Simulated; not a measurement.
# Cd2Cs2S6Zn2, r2SCAN: a self-consistent calculation at fixed positions

Program: an electronic-structure code (development build), plane waves with its own PAW datasets. The cell is a known structure type with other elements put in, at an estimated volume. It was generated, and needn't be a real material.

## Input

Lengths are in Å, energies in eV and positions fractional. Keys for the starting density, mixing and convergence are left out.

```yaml
crystal:
  lattice:
    - [3.994816, 0.0, 0.0]
    - [1.997408, -7.62878, 0.0]
    - [0.0, 0.0, -10.557492]
  atoms:
    - { symbol: Cd, position: [0.0, 0.0, 0.0] }
    - { symbol: Cd, position: [0.0, 0.0, 0.5] }
    - { symbol: Cs, position: [0.74096, 0.51808, 0.75] }
    - { symbol: Cs, position: [0.25904, 0.48192, 0.25] }
    - { symbol: S, position: [0.38134, 0.23732, 0.94178] }
    - { symbol: S, position: [0.61866, 0.76268, 0.44178] }
    - { symbol: S, position: [0.61866, 0.76268, 0.05822] }
    - { symbol: S, position: [0.38134, 0.23732, 0.55822] }
    - { symbol: S, position: [0.05468, 0.89064, 0.75] }
    - { symbol: S, position: [0.94532, 0.10936, 0.25] }
    - { symbol: Zn, position: [0.4601, 0.0798, 0.75] }
    - { symbol: Zn, position: [0.5399, 0.9202, 0.25] }
kpoints:
  mp_grid: { grid: [5, 3, 2], shift: [0.5, 0.0, 0.0] }
magnetization:
  spin_polarized: false
scf:
  occupations: { method: cold, width: 0.0451 }
  lower_state_search: "off"
hamiltonian:
  pseudopotentials: { kind: paw }
  xc: r2scan
basis:
  ecutwfc: 500
```

## Result

- Free energy: -40003.7544 eV per cell, -3333.6462 eV per atom (its zero depends on the PAW datasets)
- Energy extrapolated to zero smearing: -40003.7542 eV per cell
- Valence electrons: 118
- k-points at the start of the run: 16
- Spin: not polarised

Electrons near each atom are the smooth valence density's integral over a sphere (radii in Å: Cd 1.40, Cs 1.40, S 1.32, Zn 1.40). The spheres may overlap, only waves up to 11 Å⁻¹ are summed, and the values aren't ionic charges.

| Atom | Electrons |
|---|---|
| Cd 1 | 18.54 |
| Cd 2 | 18.54 |
| Cs 3 | 6.69 |
| Cs 4 | 6.69 |
| S 5 | 5.22 |
| S 6 | 5.22 |
| S 7 | 5.22 |
| S 8 | 5.22 |
| S 9 | 5.29 |
| S 10 | 5.29 |
| Zn 11 | 11.31 |
| Zn 12 | 11.31 |

Long-wave Fourier components of the smooth valence density, as its integral over the cell times exp(-iG·r), in electrons:

| h k l | d, Å | Re | Im |
|---|---|---|---|
| 0 1 0 | 7.629 | 52.0 | 0.00 |
| 0 1 1 | 6.183 | 9.65 | 0.00 |
| 0 1 -1 | 6.183 | -9.65 | 0.00 |
| 0 0 2 | 5.279 | 6.16 | 0.00 |
| 0 1 2 | 4.341 | 19.7 | 0.00 |
| 0 1 -2 | 4.341 | 19.7 | 0.00 |
| 1 0 0 | 3.865 | 8.00 | 0.00 |
| 1 1 0 | 3.865 | 8.00 | 0.00 |
| 0 2 0 | 3.814 | 36.2 | 0.00 |
| 1 0 1 | 3.629 | 2.10 | 0.00 |
| 1 0 -1 | 3.629 | -2.10 | 0.00 |
| 1 1 1 | 3.629 | -2.10 | 0.00 |
| 1 1 -1 | 3.629 | 2.10 | 0.00 |
| 0 2 1 | 3.587 | 11.3 | 0.00 |

This state isn't known to be the ground state.
